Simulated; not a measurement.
# Sb4Li8Ag4, r2SCAN: a self-consistent calculation at fixed positions

Program: an electronic-structure code (development build), plane waves with its own PAW datasets. The cell is a slab in vacuum. It was generated, and needn't be a real material.

## Input

Lengths are in Å, energies in eV and positions fractional. Keys for the starting density, mixing and convergence are left out.

```yaml
crystal:
  lattice:
    - [4.563554, 0.0, 0.0]
    - [2.429574, -4.022462, 0.0]
    - [0.0, 0.0, 31.35263119]
  atoms:
    - { symbol: Sb, position: [0.017092, 0.072817, 0.27110962] }
    - { symbol: Sb, position: [0.316829, 0.362899, 0.39918211] }
    - { symbol: Sb, position: [0.698154, 0.686819, 0.51041865] }
    - { symbol: Sb, position: [0.938806, 0.074497, 0.63853965] }
    - { symbol: Li, position: [0.723483, 0.614653, 0.32556027] }
    - { symbol: Li, position: [0.875419, 0.11693, 0.4616087] }
    - { symbol: Li, position: [0.295482, 0.413128, 0.58725729] }
    - { symbol: Li, position: [0.565875, 0.720835, 0.69910524] }
    - { symbol: Li, position: [0.361885, 0.34973, 0.30934995] }
    - { symbol: Li, position: [0.610251, 0.70066, 0.42327804] }
    - { symbol: Li, position: [0.926495, 0.045136, 0.55413156] }
    - { symbol: Li, position: [0.255274, 0.29276, 0.66680421] }
    - { symbol: Ag, position: [0.028801, 0.065417, 0.36937857] }
    - { symbol: Ag, position: [0.327112, 0.350565, 0.49065696] }
    - { symbol: Ag, position: [0.60918, 0.646002, 0.60976823] }
    - { symbol: Ag, position: [0.928015, 0.007056, 0.72889038] }
kpoints:
  mp_grid: { grid: [5, 5, 1], shift: [0.0, 0.0, 0.0] }
magnetization:
  spin_polarized: false
scf:
  occupations: { method: fermi_dirac }
  lower_state_search: "off"
hamiltonian:
  pseudopotentials: { kind: paw }
  xc: r2scan
efield:
  axis: 3
  dipole_correction: true
basis:
  ecutwfc: 500
```

## Result

- Free energy: -58055.4914 eV per cell, -3628.4682 eV per atom (its zero depends on the PAW datasets)
- Energy extrapolated to zero smearing: -58055.4137 eV per cell
- Valence electrons: 160
- k-points at the start of the run: 13
- Spin: not polarised

Electrons near each atom are the smooth valence density's integral over a sphere (radii in Å: Sb 1.40, Li 1.40, Ag 1.40). The spheres may overlap, only waves up to 11 Å⁻¹ are summed, and the values aren't ionic charges.

| Atom | Electrons |
|---|---|
| Sb 1 | 12.97 |
| Sb 2 | 13.26 |
| Sb 3 | 13.28 |
| Sb 4 | 13.38 |
| Li 5 | 2.63 |
| Li 6 | 2.83 |
| Li 7 | 2.79 |
| Li 8 | 2.57 |
| Li 9 | 2.69 |
| Li 10 | 2.80 |
| Li 11 | 2.72 |
| Li 12 | 2.86 |
| Ag 13 | 18.16 |
| Ag 14 | 18.26 |
| Ag 15 | 18.25 |
| Ag 16 | 17.93 |

Long-wave Fourier components of the smooth valence density, as its integral over the cell times exp(-iG·r), in electrons:

| h k l | d, Å | Re | Im |
|---|---|---|---|
| 0 0 1 | 31.353 | -103 | 5.03 |
| 0 0 2 | 15.676 | 5.23 | -1.52 |
| 0 0 3 | 10.451 | 27.1 | -5.29 |
| 0 0 4 | 7.838 | -2.16 | 5.48 |
| 0 0 5 | 6.271 | -7.89 | -0.78 |
| 0 0 6 | 5.225 | -0.99 | 0.46 |
| 0 0 7 | 4.479 | -19.1 | -4.58 |
| 1 1 0 | 4.031 | 25.1 | -8.62 |
| 0 1 0 | 4.022 | 16.2 | -16.3 |
| 1 1 1 | 3.998 | -1.55 | 9.11 |
| 1 1 -1 | 3.998 | 0.11 | -1.92 |
| 0 1 1 | 3.990 | -10.6 | 11.6 |
| 0 1 -1 | 3.990 | 24.8 | 6.35 |
| 0 0 8 | 3.919 | 60.3 | 4.30 |

This state isn't known to be the ground state.
